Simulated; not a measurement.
# Cl2Pt2, revPBE: a self-consistent calculation at fixed positions

Program: an electronic-structure code (development build), plane waves with its own PAW datasets. The cell is a known structure type with other elements put in, then strained and with its atoms displaced. It was generated, and needn't be a real material.

## Input

Lengths are in Å, energies in eV and positions fractional. Keys for the starting density, mixing and convergence are left out.

```yaml
crystal:
  lattice:
    - [3.878775, 0.02802, -0.030507]
    - [-1.915121, 3.328789, 0.006511]
    - [-0.049508, -0.016382, 6.213786]
  atoms:
    - { symbol: Cl, position: [0.353056, 0.700005, 0.997588] }
    - { symbol: Cl, position: [0.638801, 0.352179, 0.489183] }
    - { symbol: Pt, position: [0.386833, 0.705534, 0.383858] }
    - { symbol: Pt, position: [0.676835, 0.322336, 0.890777] }
kpoints:
  mp_grid: { grid: [5, 5, 3], shift: [0.0, 0.0, 0.5] }
magnetization:
  spin_polarized: false
scf:
  occupations: { method: fermi_dirac, width: 0.1019 }
  lower_state_search: "off"
hamiltonian:
  pseudopotentials: { kind: paw }
  xc: revpbe
basis:
  ecutwfc: 420
```

## Result

- Free energy: -27226.4353 eV per cell, -6806.6088 eV per atom (its zero depends on the PAW datasets)
- Energy extrapolated to zero smearing: -27226.3560 eV per cell
- Valence electrons: 50
- k-points at the start of the run: 38
- Spin: not polarised

Electrons near each atom are the smooth valence density's integral over a sphere (radii in Å: Cl 1.28, Pt 1.40). The spheres may overlap, only waves up to 11 Å⁻¹ are summed, and the values aren't ionic charges.

| Atom | Electrons |
|---|---|
| Cl 1 | 6.57 |
| Cl 2 | 6.63 |
| Pt 3 | 17.22 |
| Pt 4 | 17.09 |

Long-wave Fourier components of the smooth valence density, as its integral over the cell times exp(-iG·r), in electrons:

| h k l | d, Å | Re | Im |
|---|---|---|---|
| 0 0 1 | 6.213 | 0.45 | -0.83 |
| 1 0 0 | 3.376 | -19.3 | 2.86 |
| 0 1 0 | 3.342 | -12.0 | 1.28 |
| 1 -1 0 | 3.334 | -15.3 | 0.84 |
| 0 0 2 | 3.107 | 10.6 | 22.7 |
| 1 0 -1 | 2.987 | 13.1 | 4.94 |
| 1 -1 -1 | 2.951 | -14.5 | -6.71 |
| 0 1 -1 | 2.950 | -13.2 | -8.46 |
| 1 0 1 | 2.946 | -7.94 | 9.92 |
| 0 1 1 | 2.937 | 12.2 | -10.2 |
| 1 -1 1 | 2.924 | 8.66 | -9.00 |
| 1 0 -2 | 2.305 | -1.90 | 10.5 |
| 1 -1 -2 | 2.285 | -2.13 | 7.36 |
| 0 1 -2 | 2.281 | -2.40 | 5.52 |

This state isn't known to be the ground state.
